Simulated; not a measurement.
# Ni4W, ωPBEh: a self-consistent calculation at fixed positions

Program: an electronic-structure code (development build), plane waves with its own PAW datasets. The cell is strained, with displaced atoms. It was generated, and needn't be a real material.

## Input

Lengths are in Å, energies in eV and positions fractional. Keys for the starting density, mixing and convergence are left out.

```yaml
crystal:
  lattice:
    - [-0.02207, -0.126679, 3.558634]
    - [2.971762, -3.002497, 1.86367]
    - [3.058702, 3.067367, -1.899263]
  atoms:
    - { symbol: Ni, position: [0.357401, 0.83343, 0.605055], spin: 2.0 }
    - { symbol: Ni, position: [0.244848, 0.402054, 0.810373], spin: 2.0 }
    - { symbol: Ni, position: [0.586562, 0.215499, 0.387293], spin: 2.0 }
    - { symbol: Ni, position: [0.840998, 0.599029, 0.23017], spin: 2.0 }
    - { symbol: W, position: [0.947097, 0.039756, 0.979521], spin: 1.0 }
kpoints:
  mp_grid: { grid: [6, 4, 4], shift: [0, 0, 0] }
magnetization:
  spin_polarized: true
scf:
  occupations: { method: fermi_dirac }
hamiltonian:
  pseudopotentials: { kind: paw }
  xc: wpbeh
basis:
  ecutwfc: 420
```

## Result

- Free energy: -33727.4376 eV per cell, -6745.4875 eV per atom (its zero depends on the PAW datasets)
- Energy extrapolated to zero smearing: -33727.4184 eV per cell
- Valence electrons: 86
- k-points at the start of the run: 52
- Spin: collinear
- Total spin moment of the cell: about 1.9 μB

Electrons near each atom are the smooth valence density's integral over a sphere (radii in Å: Ni 1.38, W 1.40). The spheres may overlap, only waves up to 11 Å⁻¹ are summed, and the values aren't ionic charges. The spin moments are the program's own, from other spheres that don't overlap.

| Atom | Electrons | Spin moment, μB |
|---|---|---|
| Ni 1 | 17.79 | 0.93 |
| Ni 2 | 18.13 | 0.07 |
| Ni 3 | 17.98 | 0.03 |
| Ni 4 | 17.74 | 0.96 |
| W 5 | 12.43 | 0.01 |

Long-wave Fourier components of the smooth valence density, as the integral over the cell of the density times exp(-iG·r), in electrons:

| h k l | d, Å | Re | Im |
|---|---|---|---|
| 0 0 1 | 4.273 | -6.56 | -0.28 |
| 0 1 0 | 4.184 | -4.63 | -4.18 |
| 1 1 -1 | 3.146 | -5.69 | -1.89 |
| 1 0 -1 | 3.075 | -11.5 | 5.46 |
| 1 1 0 | 3.046 | -4.36 | 6.84 |
| 0 1 1 | 3.015 | -6.74 | 0.86 |
| 0 1 -1 | 2.966 | -5.77 | -6.59 |
| 1 0 0 | 2.958 | -5.66 | -3.38 |
| 1 1 -2 | 2.215 | 49.5 | -1.81 |
| 1 0 -2 | 2.200 | -0.60 | 2.11 |
| 1 2 -1 | 2.179 | -8.25 | 0.65 |
| 1 2 0 | 2.154 | 47.7 | -9.69 |
| 0 0 2 | 2.137 | -10.1 | 6.29 |
| 1 1 1 | 2.113 | -4.47 | 7.91 |

This state isn't known to be the ground state.
